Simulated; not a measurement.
# Sr2H2I2, a composed functional: a self-consistent calculation at fixed positions

Program: an electronic-structure code (development build), plane waves with its own PAW datasets. The cell is strained, with displaced atoms. It was generated, and needn't be a real material.

## Input

Lengths are in Å, energies in eV and positions fractional. Keys for the starting density, mixing and convergence are left out.

```yaml
crystal:
  lattice:
    - [4.545503, 0.095677, -0.164838]
    - [0.095677, 4.245517, 0.061928]
    - [-0.318664, 0.119718, 8.55296]
  atoms:
    - { symbol: Sr, position: [0.038161, 0.464014, 0.19513] }
    - { symbol: Sr, position: [0.491497, 0.029419, 0.804969] }
    - { symbol: H, position: [0.036614, 0.04254, 0.992477] }
    - { symbol: H, position: [0.508529, 0.468244, 0.000336] }
    - { symbol: I, position: [0.03713, 0.540352, 0.70273] }
    - { symbol: I, position: [0.49189, 0.001603, 0.297233] }
kpoints:
  mp_grid: { grid: [4, 4, 2], shift: [0.0, 0.5, 0.5] }
magnetization:
  spin_polarized: false
scf:
  occupations: { method: fermi_dirac, width: 0.0103 }
  lower_state_search: "off"
hamiltonian:
  pseudopotentials: { kind: paw }
  xc: { exchange: pbe, correlation: lyp }
basis:
  ecutwfc: 420
```

## Result

- Free energy: -22141.7039 eV per cell, -3690.2840 eV per atom (its zero depends on the PAW datasets)
- Energy extrapolated to zero smearing: -22141.7039 eV per cell
- Valence electrons: 56
- k-points at the start of the run: 16
- Spin: not polarised

Electrons near each atom are the smooth valence density's integral over a sphere (radii in Å: Sr 1.40, H 0.66, I 1.40). The spheres may overlap, only waves up to 11 Å⁻¹ are summed, and the values aren't ionic charges.

| Atom | Electrons |
|---|---|
| Sr 1 | 8.03 |
| Sr 2 | 8.02 |
| H 3 | 0.63 |
| H 4 | 0.63 |
| I 5 | 15.23 |
| I 6 | 15.24 |

Long-wave Fourier components of the smooth valence density, as its integral over the cell times exp(-iG·r), in electrons:

| h k l | d, Å | Re | Im |
|---|---|---|---|
| 0 0 1 | 8.533 | -1.19 | 0.05 |
| 1 0 0 | 4.533 | -0.55 | -5.91 |
| 0 0 2 | 4.266 | -29.2 | 0.09 |
| 0 1 0 | 4.241 | 0.45 | 0.04 |
| 1 0 -1 | 4.132 | -1.12 | -12.2 |
| 1 0 1 | 3.885 | 1.10 | 12.5 |
| 0 1 1 | 3.846 | -3.38 | -14.2 |
| 0 1 -1 | 3.752 | 3.12 | 9.83 |
| 1 0 -2 | 3.229 | 1.99 | 21.8 |
| 1 1 0 | 3.169 | -28.2 | 4.95 |
| 0 1 2 | 3.055 | 1.09 | 16.4 |
| 1 -1 0 | 3.029 | -27.4 | -0.03 |
| 1 1 -1 | 2.999 | 9.48 | -2.53 |
| 1 0 2 | 2.997 | -1.25 | -13.6 |

This state isn't known to be the ground state.
